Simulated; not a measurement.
# Co2Ge2, PBE0: a self-consistent calculation at fixed positions

Program: an electronic-structure code (development build), plane waves with its own PAW datasets. The cell is a known structure type with other elements put in, at an estimated volume. It was generated, and needn't be a real material.

## Input

Lengths are in Å, energies in eV and positions fractional. Keys for the starting density, mixing and convergence are left out.

```yaml
crystal:
  lattice:
    - [4.0415197, 0.0, 0.0]
    - [2.02075985, -4.79428155, 0.0]
    - [0.0, 0.0, -3.32050961]
  atoms:
    - { symbol: Co, position: [0.14, 0.72, 0.75], spin: 3.0 }
    - { symbol: Co, position: [0.86, 0.28, 0.25], spin: 3.0 }
    - { symbol: Ge, position: [0.438, 0.124, 0.75] }
    - { symbol: Ge, position: [0.562, 0.876, 0.25] }
kpoints:
  mp_grid: { grid: [5, 4, 5], shift: [0, 0, 0] }
magnetization:
  spin_polarized: true
scf:
  occupations: { method: fermi_dirac }
hamiltonian:
  pseudopotentials: { kind: paw }
  xc: pbe0
basis:
  ecutwfc: 420
```

## Result

- Free energy: -18836.5770 eV per cell, -4709.1443 eV per atom (its zero depends on the PAW datasets)
- Energy extrapolated to zero smearing: -18836.5743 eV per cell
- Valence electrons: 62
- k-points at the start of the run: 33
- Spin: collinear
- Total spin moment of the cell: about 4.1 μB

Electrons near each atom are the smooth valence density's integral over a sphere (radii in Å: Co 1.39, Ge 1.40). The spheres may overlap, only waves up to 11 Å⁻¹ are summed, and the values aren't ionic charges. The spin moments are the program's own, from other spheres that don't overlap.

| Atom | Electrons | Spin moment, μB |
|---|---|---|
| Co 1 | 16.00 | 2.37 |
| Co 2 | 16.13 | 1.92 |
| Ge 3 | 13.86 | -0.01 |
| Ge 4 | 13.85 | 0.01 |

Long-wave Fourier components of the smooth valence density, as its integral over the cell times exp(-iG·r), in electrons:

| h k l | d, Å | Re | Im |
|---|---|---|---|
| 0 1 0 | 4.794 | 11.2 | -0.08 |
| 1 0 0 | 3.724 | -2.48 | 0.07 |
| 1 1 0 | 3.724 | -2.46 | -0.06 |
| 0 0 1 | 3.321 | 0.00 | -0.12 |
| 0 1 1 | 2.730 | -10.5 | 0.04 |
| 0 1 -1 | 2.730 | 10.5 | -0.04 |
| 1 2 0 | 2.507 | -26.7 | -0.04 |
| 1 -1 0 | 2.507 | -26.7 | 0.04 |
| 1 0 1 | 2.478 | 23.8 | -0.07 |
| 1 0 -1 | 2.478 | -23.8 | 0.07 |
| 1 1 1 | 2.478 | -23.8 | -0.07 |
| 1 1 -1 | 2.478 | 23.8 | 0.07 |
| 0 2 0 | 2.397 | -20.2 | 0.04 |
| 2 1 0 | 2.021 | 34.2 | 0.01 |

This state isn't known to be the ground state.
